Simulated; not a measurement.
# Pd4Pb2La4, r2SCAN: a self-consistent calculation at fixed positions

Program: an electronic-structure code (development build), plane waves with its own PAW datasets. The cell is strained, with displaced atoms. It was generated, and needn't be a real material.

## Input

Lengths are in Å, energies in eV and positions fractional. Keys for the starting density, mixing and convergence are left out.

```yaml
crystal:
  lattice:
    - [7.940866, 0.001467, -0.00235]
    - [0.001467, 7.939842, 0.001154]
    - [-0.001163, 0.000571, 3.931006]
  atoms:
    - { symbol: Pd, position: [0.369111, 0.887786, 0.035691] }
    - { symbol: Pd, position: [0.127653, 0.386351, 0.018451] }
    - { symbol: Pd, position: [0.638188, 0.11601, 0.022285] }
    - { symbol: Pd, position: [0.849735, 0.635546, 0.971233] }
    - { symbol: Pb, position: [0.007377, 0.988274, 0.007253] }
    - { symbol: Pb, position: [0.497767, 0.497768, 0.003923] }
    - { symbol: La, position: [0.134327, 0.694996, 0.510115] }
    - { symbol: La, position: [0.335003, 0.185939, 0.455757] }
    - { symbol: La, position: [0.802488, 0.317191, 0.50974] }
    - { symbol: La, position: [0.701895, 0.835505, 0.487407] }
kpoints:
  mp_grid: { grid: [3, 3, 5], shift: [0.5, 0.5, 0.0] }
magnetization:
  spin_polarized: false
scf:
  occupations: { method: fermi_dirac }
  lower_state_search: "off"
hamiltonian:
  pseudopotentials: { kind: paw }
  xc: r2scan
basis:
  ecutwfc: 500
```

## Result

- Free energy: -76851.5359 eV per cell, -7685.1536 eV per atom (its zero depends on the PAW datasets)
- Energy extrapolated to zero smearing: -76851.4452 eV per cell
- Valence electrons: 144
- k-points at the start of the run: 23
- Spin: not polarised

Electrons near each atom are the smooth valence density's integral over a sphere (radii in Å: Pd 1.40, Pb 1.40, La 1.40). The spheres may overlap, only waves up to 11 Å⁻¹ are summed, and the values aren't ionic charges.

| Atom | Electrons |
|---|---|
| Pd 1 | 17.33 |
| Pd 2 | 17.32 |
| Pd 3 | 17.47 |
| Pd 4 | 17.48 |
| Pb 5 | 12.19 |
| Pb 6 | 12.11 |
| La 7 | 8.25 |
| La 8 | 8.25 |
| La 9 | 8.25 |
| La 10 | 8.32 |

Long-wave Fourier components of the smooth valence density, as its integral over the cell times exp(-iG·r), in electrons:

| h k l | d, Å | Re | Im |
|---|---|---|---|
| 1 0 0 | 7.941 | 0.91 | 4.01 |
| 0 1 0 | 7.940 | 2.98 | 1.80 |
| 1 1 0 | 5.616 | -14.8 | 5.02 |
| 1 -1 0 | 5.614 | -11.0 | -4.81 |
| 2 0 0 | 3.970 | -1.98 | -1.58 |
| 0 2 0 | 3.970 | 7.75 | 3.23 |
| 0 0 1 | 3.931 | 51.0 | -6.21 |
| 2 1 0 | 3.552 | -21.5 | 1.99 |
| 1 2 0 | 3.551 | 22.5 | -1.60 |
| 2 -1 0 | 3.551 | 20.1 | 1.36 |
| 1 -2 0 | 3.550 | -29.4 | -4.95 |
| 1 0 -1 | 3.524 | 3.18 | -5.06 |
| 0 1 1 | 3.523 | -2.70 | -3.88 |
| 0 1 -1 | 3.522 | 3.39 | 6.48 |

This state isn't known to be the ground state.
